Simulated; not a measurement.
# Ba3As4Li4, r2SCAN: a self-consistent calculation at fixed positions

Program: an electronic-structure code (development build), plane waves with its own PAW datasets. The cell is a slab in vacuum. It was generated, and needn't be a real material.

## Input

Lengths are in Å, energies in eV and positions fractional. Keys for the starting density, mixing and convergence are left out.

```yaml
crystal:
  lattice:
    - [7.355621, 0.0, 0.0]
    - [3.692041, 10.455928, 0.0]
    - [0.0, 0.0, 19.48108118]
  atoms:
    - { symbol: Ba, position: [0.133665, 0.754983, 0.5502201] }
    - { symbol: Ba, position: [0.716618, 0.595314, 0.47356876] }
    - { symbol: Ba, position: [0.372912, 0.2085, 0.44190372] }
    - { symbol: As, position: [0.731058, 0.908296, 0.4649891] }
    - { symbol: As, position: [0.367715, 0.894944, 0.46350133] }
    - { symbol: As, position: [0.237414, 0.525871, 0.43632075] }
    - { symbol: As, position: [0.879519, 0.279164, 0.48706702] }
    - { symbol: Li, position: [0.739473, 0.108609, 0.56367925] }
    - { symbol: Li, position: [0.152491, 0.102279, 0.55670855] }
    - { symbol: Li, position: [0.479014, 0.412438, 0.54057464] }
    - { symbol: Li, position: [0.097259, 0.415601, 0.53911509] }
kpoints:
  mp_grid: { grid: [3, 2, 1], shift: [0.0, 0.0, 0.0] }
magnetization:
  spin_polarized: false
scf:
  occupations: { method: fermi_dirac }
  lower_state_search: "off"
hamiltonian:
  pseudopotentials: { kind: paw }
  xc: r2scan
efield:
  axis: 3
  dipole_correction: true
  amplitude: 0.016
basis:
  ecutwfc: 500
```

## Result

- Free energy: -38174.9372 eV per cell, -3470.4488 eV per atom (its zero depends on the PAW datasets)
- Energy extrapolated to zero smearing: -38174.8365 eV per cell
- Valence electrons: 102
- k-points at the start of the run: 4
- Spin: not polarised

Electrons near each atom are the smooth valence density's integral over a sphere (radii in Å: Ba 1.40, As 1.40, Li 1.40). The spheres may overlap, only waves up to 11 Å⁻¹ are summed, and the values aren't ionic charges.

| Atom | Electrons |
|---|---|
| Ba 1 | 7.36 |
| Ba 2 | 7.32 |
| Ba 3 | 7.33 |
| As 4 | 13.82 |
| As 5 | 13.86 |
| As 6 | 13.90 |
| As 7 | 13.90 |
| Li 8 | 2.38 |
| Li 9 | 2.46 |
| Li 10 | 2.51 |
| Li 11 | 2.60 |

Long-wave Fourier components of the smooth valence density, as the integral over the cell of the density times exp(-iG·r), in electrons:

| h k l | d, Å | Re | Im |
|---|---|---|---|
| 0 0 1 | 19.481 | -96.5 | -12.2 |
| 0 1 0 | 10.456 | 1.50 | 3.86 |
| 0 0 2 | 9.741 | 81.5 | 22.6 |
| 0 1 1 | 9.213 | -1.07 | -2.17 |
| 0 1 -1 | 9.213 | -2.75 | -4.98 |
| 0 1 2 | 7.127 | 1.10 | 0.69 |
| 0 1 -2 | 7.127 | 4.85 | 4.75 |
| 1 1 0 | 6.942 | -4.07 | 2.00 |
| 1 0 0 | 6.936 | -0.58 | -5.94 |
| 1 1 1 | 6.539 | 5.79 | 5.34 |
| 1 1 -1 | 6.539 | 1.77 | -6.47 |
| 1 0 1 | 6.534 | -2.46 | 9.39 |
| 1 0 -1 | 6.534 | 3.16 | -0.75 |
| 0 0 3 | 6.494 | -60.8 | -29.6 |

This state isn't known to be the ground state.
